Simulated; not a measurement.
# F4, PBE: a self-consistent calculation at fixed positions

Program: an electronic-structure code (development build), plane waves with its own PAW datasets. The cell is strained, with displaced atoms. It was generated, and needn't be a real material.

## Input

Lengths are in Å, energies in eV and positions fractional. Keys for the starting density, mixing and convergence are left out.

```yaml
crystal:
  lattice:
    - [2.658879, 1.608781, -0.142271]
    - [2.654737, -1.601836, -0.029936]
    - [0.227938, 0.249329, -6.883333]
  atoms:
    - { symbol: F, position: [0.619927, 0.931901, 0.891431] }
    - { symbol: F, position: [0.081916, 0.355092, 0.600106] }
    - { symbol: F, position: [0.479555, 0.962328, 0.120988] }
    - { symbol: F, position: [0.007371, 0.557319, 0.398237] }
kpoints:
  mp_grid: { grid: [7, 7, 3], shift: [0.0, 0.0, 0.5] }
magnetization:
  spin_polarized: false
scf:
  occupations: { method: fermi_dirac }
  lower_state_search: "off"
hamiltonian:
  pseudopotentials: { kind: paw }
  xc: pbe
basis:
  ecutwfc: 420
```

## Result

- Free energy: -3221.8978 eV per cell, -805.4745 eV per atom (its zero depends on the PAW datasets)
- Energy extrapolated to zero smearing: -3221.8973 eV per cell
- Valence electrons: 28
- k-points at the start of the run: 74
- Spin: not polarised

Electrons near each atom are the smooth valence density's integral over a sphere (radii in Å: F 0.96). The spheres may overlap, only waves up to 11 Å⁻¹ are summed, and the values aren't ionic charges.

| Atom | Electrons |
|---|---|
| F 1 | 6.40 |
| F 2 | 6.47 |
| F 3 | 6.40 |
| F 4 | 6.47 |

Long-wave Fourier components of the smooth valence density, as its integral over the cell times exp(-iG·r), in electrons:

| h k l | d, Å | Re | Im |
|---|---|---|---|
| 0 0 1 | 6.859 | -0.70 | -0.44 |
| 0 0 2 | 3.430 | 4.75 | -0.08 |
| 0 1 0 | 2.744 | 1.59 | 1.03 |
| 1 0 0 | 2.742 | 0.71 | 0.09 |
| 1 1 0 | 2.652 | -17.9 | -0.13 |
| 1 0 1 | 2.633 | -14.7 | 4.87 |
| 0 1 -1 | 2.572 | 9.88 | 3.54 |
| 1 1 1 | 2.530 | 0.39 | 0.17 |
| 0 1 1 | 2.524 | 15.1 | 4.42 |
| 1 0 -1 | 2.467 | -11.6 | 3.37 |
| 1 1 -1 | 2.421 | 0.25 | -0.31 |
| 0 0 3 | 2.287 | -2.10 | 0.65 |
| 1 0 2 | 2.248 | -3.72 | 1.60 |
| 0 1 -2 | 2.171 | 4.48 | 1.49 |

This state isn't known to be the ground state.
